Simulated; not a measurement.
# V2Cl2O2, PBE +U: a self-consistent calculation at fixed positions

Program: an electronic-structure code (development build), plane waves with its own PAW datasets. The cell is strained, with displaced atoms. It was generated, and needn't be a real material.

## Input

Lengths are in Å, energies in eV and positions fractional. Keys for the starting density, mixing and convergence are left out.

```yaml
crystal:
  lattice:
    - [3.74086, 0.010916, -0.025321]
    - [0.00953, 3.262715, -0.01058]
    - [-0.052987, -0.025361, 7.836318]
  atoms:
    - { symbol: V, position: [0.015173, 0.502502, 0.134585] }
    - { symbol: V, position: [0.483257, 0.011027, 0.902905] }
    - { symbol: Cl, position: [0.01756, 0.007256, 0.348803] }
    - { symbol: Cl, position: [0.44678, 0.479157, 0.676527] }
    - { symbol: O, position: [0.016504, 0.982059, 0.956403] }
    - { symbol: O, position: [0.526961, 0.493908, 0.042425] }
kpoints:
  mp_grid: { grid: [5, 6, 3], shift: [0.5, 0.5, 0.0] }
magnetization:
  spin_polarized: true
scf:
  occupations: { method: fermi_dirac }
hamiltonian:
  pseudopotentials: { kind: paw }
  xc: pbe
  hubbard: { projectors: atomic, sites: [{ species: V, l: d, u_eff: 4.78 }] }
basis:
  ecutwfc: 420
```

## Result

- Free energy: -9116.3545 eV per cell, -1519.3924 eV per atom (its zero depends on the PAW datasets)
- Energy extrapolated to zero smearing: -9116.3534 eV per cell
- Valence electrons: 52
- k-points at the start of the run: 45
- Spin: collinear
- Total spin moment of the cell: about 4.0 μB

Electrons near each atom are the smooth valence density's integral over a sphere (radii in Å: V 1.40, Cl 1.28, O 0.95). The spheres may overlap, only waves up to 11 Å⁻¹ are summed, and the values aren't ionic charges. The spin moments are the program's own, from other spheres that don't overlap.

| Atom | Electrons | Spin moment, μB |
|---|---|---|
| V 1 | 12.43 | 1.60 |
| V 2 | 13.01 | 1.42 |
| Cl 3 | 6.30 | -0.03 |
| Cl 4 | 6.29 | -0.02 |
| O 5 | 5.82 | -0.05 |
| O 6 | 5.84 | -0.05 |

Long-wave Fourier components of the smooth valence density, as its integral over the cell times exp(-iG·r), in electrons:

| h k l | d, Å | Re | Im |
|---|---|---|---|
| 0 0 1 | 7.836 | 22.2 | -1.44 |
| 0 0 2 | 3.918 | 6.55 | 0.20 |
| 1 0 0 | 3.741 | 0.27 | -3.53 |
| 1 0 -1 | 3.393 | -3.08 | 15.8 |
| 1 0 1 | 3.358 | -0.85 | -16.0 |
| 0 1 0 | 3.263 | 0.00 | -0.82 |
| 0 1 -1 | 3.019 | 0.22 | -6.88 |
| 0 1 1 | 3.005 | 1.31 | 7.36 |
| 1 0 -2 | 2.724 | -3.05 | 6.30 |
| 1 0 2 | 2.687 | -2.67 | -4.74 |
| 0 0 3 | 2.612 | 3.09 | 1.72 |
| 0 1 -2 | 2.515 | 3.85 | -22.1 |
| 0 1 2 | 2.499 | 4.07 | 22.6 |
| 1 1 0 | 2.466 | -1.69 | 0.77 |

This state isn't known to be the ground state.
